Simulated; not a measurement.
# Rh2Cr4O8, PBE +U: a self-consistent calculation at fixed positions

Program: an electronic-structure code (development build), plane waves with its own PAW datasets. The cell is a known structure type with other elements put in, at an estimated volume. It was generated, and needn't be a real material.

## Input

Lengths are in Å, energies in eV and positions fractional. Keys for the starting density, mixing and convergence are left out.

```yaml
crystal:
  lattice:
    - [0.0, 4.10997973, 4.10997973]
    - [4.10997973, 0.0, 4.10997973]
    - [4.10997973, 4.10997973, 0.0]
  atoms:
    - { symbol: Rh, position: [0.125, 0.125, 0.125], spin: 0.23 }
    - { symbol: Rh, position: [0.875, 0.875, 0.875], spin: 0.7 }
    - { symbol: Cr, position: [0.5, 0.5, 0.5], spin: 2.0 }
    - { symbol: Cr, position: [0.0, 0.5, 0.5], spin: -2.0 }
    - { symbol: Cr, position: [0.5, 0.5, 0.0], spin: 2.0 }
    - { symbol: Cr, position: [0.5, 0.0, 0.5], spin: -2.0 }
    - { symbol: O, position: [0.26116, 0.26116, 0.26116] }
    - { symbol: O, position: [0.28348, 0.73884, 0.73884] }
    - { symbol: O, position: [0.26116, 0.26116, 0.71652] }
    - { symbol: O, position: [0.73884, 0.28348, 0.73884] }
    - { symbol: O, position: [0.71652, 0.26116, 0.26116] }
    - { symbol: O, position: [0.73884, 0.73884, 0.73884] }
    - { symbol: O, position: [0.26116, 0.71652, 0.26116] }
    - { symbol: O, position: [0.73884, 0.73884, 0.28348] }
kpoints:
  mp_grid: { grid: [4, 4, 4], shift: [0.0, 0.0, 0.0] }
magnetization:
  spin_polarized: true
scf:
  occupations: { method: fermi_dirac, width: 0.0607 }
hamiltonian:
  pseudopotentials: { kind: paw }
  xc: pbe
  hubbard:
    projectors: all-electron-ortho-atomic
    sites:
      - { species: Cr, l: d, u_eff: 4.95 }
      - { species: O, l: p, u_eff: 5.34 }
basis:
  ecutwfc: 420
```

## Result

- Free energy: -30825.3409 eV per cell, -2201.8101 eV per atom (its zero depends on the PAW datasets)
- Valence electrons: 138
- Spin: collinear
- Total spin moment of the cell: about 0.0 μB

Electrons near each atom are the smooth valence density's integral over a sphere (radii in Å: Rh 1.40, Cr 1.40, O 0.95). The spheres may overlap, only waves up to 11 Å⁻¹ are summed, and the values aren't ionic charges. The spin moments are the program's own, from other spheres that don't overlap.

| Atom | Electrons | Spin moment, μB |
|---|---|---|
| Rh 1 | 16.70 | -1.47 |
| Rh 2 | 16.70 | 1.47 |
| Cr 3 | 14.23 | 2.49 |
| Cr 4 | 14.23 | -2.49 |
| Cr 5 | 14.23 | 2.49 |
| Cr 6 | 14.23 | -2.49 |
| O 7 | 5.93 | -0.09 |
| O 8 | 5.93 | 0.09 |
| O 9 | 5.93 | -0.09 |
| O 10 | 5.93 | 0.09 |
| O 11 | 5.93 | -0.11 |
| O 12 | 5.93 | 0.11 |
| O 13 | 5.93 | -0.11 |
| O 14 | 5.93 | 0.11 |

Long-wave Fourier components of the smooth valence density, as its integral over the cell times exp(-iG·r), in electrons:

| h k l | d, Å | Re | Im |
|---|---|---|---|
| 0 0 1 | 4.746 | -8.03 | 0.00 |
| 0 1 0 | 4.746 | -8.03 | 0.00 |
| 1 0 0 | 4.746 | -8.03 | 0.00 |
| 1 1 1 | 4.746 | 8.03 | 0.00 |
| 0 1 -1 | 2.906 | 21.3 | -0.01 |
| 1 0 -1 | 2.906 | 21.3 | -0.01 |
| 1 1 2 | 2.906 | -21.3 | 0.00 |
| 1 2 1 | 2.906 | -21.3 | 0.01 |
| 1 -1 0 | 2.906 | 21.3 | 0.00 |
| 2 1 1 | 2.906 | -21.3 | 0.01 |
| 0 1 2 | 2.478 | -27.6 | 0.01 |
| 0 2 1 | 2.478 | -27.6 | -0.01 |
| 1 0 2 | 2.478 | -27.6 | 0.01 |
| 1 1 -1 | 2.478 | 27.6 | 0.01 |

This state isn't known to be the ground state.
